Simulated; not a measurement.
# Fe2SnTi, PBE +U with spin-orbit coupling: a self-consistent calculation at fixed positions

Program: an electronic-structure code (development build), plane waves with its own PAW datasets. The cell is strained, with displaced atoms. It was generated, and needn't be a real material.

## Input

Lengths are in Å, energies in eV and positions fractional. Keys for the starting density, mixing and convergence are left out.

```yaml
crystal:
  lattice:
    - [0.054816, 3.08744, 3.102213]
    - [2.967912, 0.077294, 3.079735]
    - [2.992685, 3.089735, 0.052521]
  atoms:
    - { symbol: Fe, position: [0.230016, 0.265272, 0.205843], spin: 4, spin_axis: [0.69568, 0.71824, 0.01221] }
    - { symbol: Fe, position: [0.794787, 0.697689, 0.760222], spin: -4, spin_axis: [0.69568, 0.71824, 0.01221] }
    - { symbol: Sn, position: [0.017172, 0.986089, 0.008718] }
    - { symbol: Ti, position: [0.500299, 0.44821, 0.545275], spin: 1, spin_axis: [0.69568, 0.71824, 0.01221] }
kpoints:
  mp_grid: { grid: [5, 5, 5], shift: [0.0, 0.5, 0.0] }
magnetization:
  noncollinear: true
  spin_orbit: true
scf:
  occupations: { method: gaussian, width: 0.0556 }
hamiltonian:
  pseudopotentials: { kind: paw_fr }
  xc: pbe
  hubbard:
    projectors: all-electron-ortho-atomic
    sites:
      - { species: Fe, l: d, u_eff: 6.72 }
      - { species: Ti, l: d, u_eff: 3.39 }
basis:
  ecutwfc: 420
```

## Result

- Free energy: -17476.5881 eV per cell, -4369.1470 eV per atom (its zero depends on the PAW datasets)
- Energy extrapolated to zero smearing: -17476.5874 eV per cell
- Valence electrons: 58
- k-points at the start of the run: 125
- Spin: spinor wavefunctions
- Total spin moment of the cell: about (-2.2, -1.0, 2.9) μB

Electrons near each atom are the smooth valence density's integral over a sphere (radii in Å: Fe 1.40, Sn 1.40, Ti 1.40). The spheres may overlap, only waves up to 11 Å⁻¹ are summed, and the values aren't ionic charges. The spin moments are the program's own, under a smooth weight round each atom that overlaps its neighbours', so an atom can show some of a neighbour's spin and they needn't add up to the total.

| Atom | Electrons | Spin moment (x, y, z), μB |
|---|---|---|
| Fe 1 | 16.04 | -1.48, -0.66, 1.90 |
| Fe 2 | 15.99 | -1.47, -0.65, 1.93 |
| Sn 3 | 12.87 | -0.03, -0.01, 0.03 |
| Ti 4 | 11.30 | 0.74, 0.33, -0.95 |

Eigenvalues of the Hubbard occupation matrices (spin and orbital together):

- Fe 1 3d: 0.06 0.09 0.12 0.86 0.88 0.95 0.95 0.96 0.98 0.98
- Fe 2 3d: 0.06 0.09 0.10 0.86 0.89 0.95 0.95 0.96 0.98 0.98
- Ti 4 3d: 0.11 0.12 0.13 0.14 0.15 0.16 0.23 0.54 0.71 0.81

Long-wave Fourier components of the smooth valence density, as the integral over the cell of the density times exp(-iG·r), in electrons:

| h k l | d, Å | Re | Im |
|---|---|---|---|
| 1 1 1 | 3.559 | -2.98 | -1.63 |
| 0 0 1 | 3.480 | 5.57 | 2.27 |
| 1 0 0 | 3.473 | 5.98 | -1.38 |
| 0 1 0 | 3.441 | -3.78 | -2.43 |
| 1 1 0 | 3.064 | -7.82 | 1.34 |
| 1 0 1 | 3.049 | -6.22 | -4.10 |
| 0 1 1 | 2.952 | -6.87 | -4.50 |
| 2 1 1 | 2.188 | 28.2 | 0.29 |
| 1 1 2 | 2.149 | 27.3 | 2.26 |
| 1 2 1 | 2.136 | 27.9 | 6.60 |
| 0 1 -1 | 2.135 | 26.6 | 3.97 |
| 1 0 -1 | 2.116 | 28.1 | -2.14 |
| 1 -1 0 | 2.093 | 26.1 | -5.84 |
| 2 2 1 | 1.862 | 2.87 | -1.58 |

This state isn't known to be the ground state.
